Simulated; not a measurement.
# BiRbF5, a composed functional: a self-consistent calculation at fixed positions

Program: an electronic-structure code (development build), plane waves with its own PAW datasets. The cell is a crystal's, with a point defect. It was generated, and needn't be a real material.

## Input

Lengths are in Å, energies in eV and positions fractional. Keys for the starting density, mixing and convergence are left out.

```yaml
crystal:
  lattice:
    - [3.868784, 2.333797, 2.627251]
    - [-3.861302, 2.22056, 2.712144]
    - [-0.094325, -4.40627, 2.54432]
  atoms:
    - { symbol: Bi, position: [0.006721, 0.985816, 0.017709] }
    - { symbol: Rb, position: [0.529441, 0.491642, 0.501914] }
    - { symbol: F, position: [0.734656, 0.771523, 0.109702] }
    - { symbol: F, position: [0.121303, 0.715038, 0.80772] }
    - { symbol: F, position: [0.747341, 0.080605, 0.673436] }
    - { symbol: F, position: [0.884947, 0.29403, 0.178592] }
    - { symbol: F, position: [0.226898, 0.890744, 0.240088] }
kpoints:
  mp_grid: { grid: [4, 4, 4], shift: [0.0, 0.5, 0.5] }
magnetization:
  spin_polarized: false
scf:
  occupations: { method: fermi_dirac, width: 0.0333 }
  lower_state_search: "off"
hamiltonian:
  pseudopotentials: { kind: paw }
  xc: { exchange: r2scan, correlation: pbe }
basis:
  ecutwfc: 500
```

## Result

- Free energy: -19733.3232 eV per cell, -2819.0462 eV per atom (its zero depends on the PAW datasets)
- Energy extrapolated to zero smearing: -19733.3130 eV per cell
- Valence electrons: 59
- k-points at the start of the run: 32
- Spin: not polarised

Electrons near each atom are the smooth valence density's integral over a sphere (radii in Å: Bi 1.40, Rb 1.40, F 0.96). The spheres may overlap, only waves up to 11 Å⁻¹ are summed, and the values aren't ionic charges.

| Atom | Electrons |
|---|---|
| Bi 1 | 14.55 |
| Rb 2 | 7.47 |
| F 3 | 6.85 |
| F 4 | 6.83 |
| F 5 | 6.72 |
| F 6 | 6.79 |
| F 7 | 7.09 |

Long-wave Fourier components of the smooth valence density, as its integral over the cell times exp(-iG·r), in electrons:

| h k l | d, Å | Re | Im |
|---|---|---|---|
| 0 1 0 | 5.159 | 13.2 | 8.16 |
| 1 0 0 | 5.135 | 14.7 | 7.27 |
| 0 0 1 | 5.001 | 12.1 | -5.66 |
| 1 0 -1 | 3.908 | 18.3 | 1.99 |
| 1 -1 0 | 3.863 | 4.17 | -1.00 |
| 0 1 -1 | 3.808 | 12.5 | 8.17 |
| 1 1 0 | 3.451 | 20.5 | 0.90 |
| 0 1 1 | 3.406 | 10.4 | 5.42 |
| 1 0 1 | 3.327 | 16.2 | -1.13 |
| 1 1 -1 | 3.117 | 17.6 | -3.58 |
| 1 -1 -1 | 3.113 | 8.10 | 2.68 |
| 1 -1 1 | 3.004 | 2.54 | -5.27 |
| 1 1 1 | 2.626 | -15.1 | -0.49 |
| 0 2 0 | 2.579 | -0.20 | 3.99 |

This state isn't known to be the ground state.
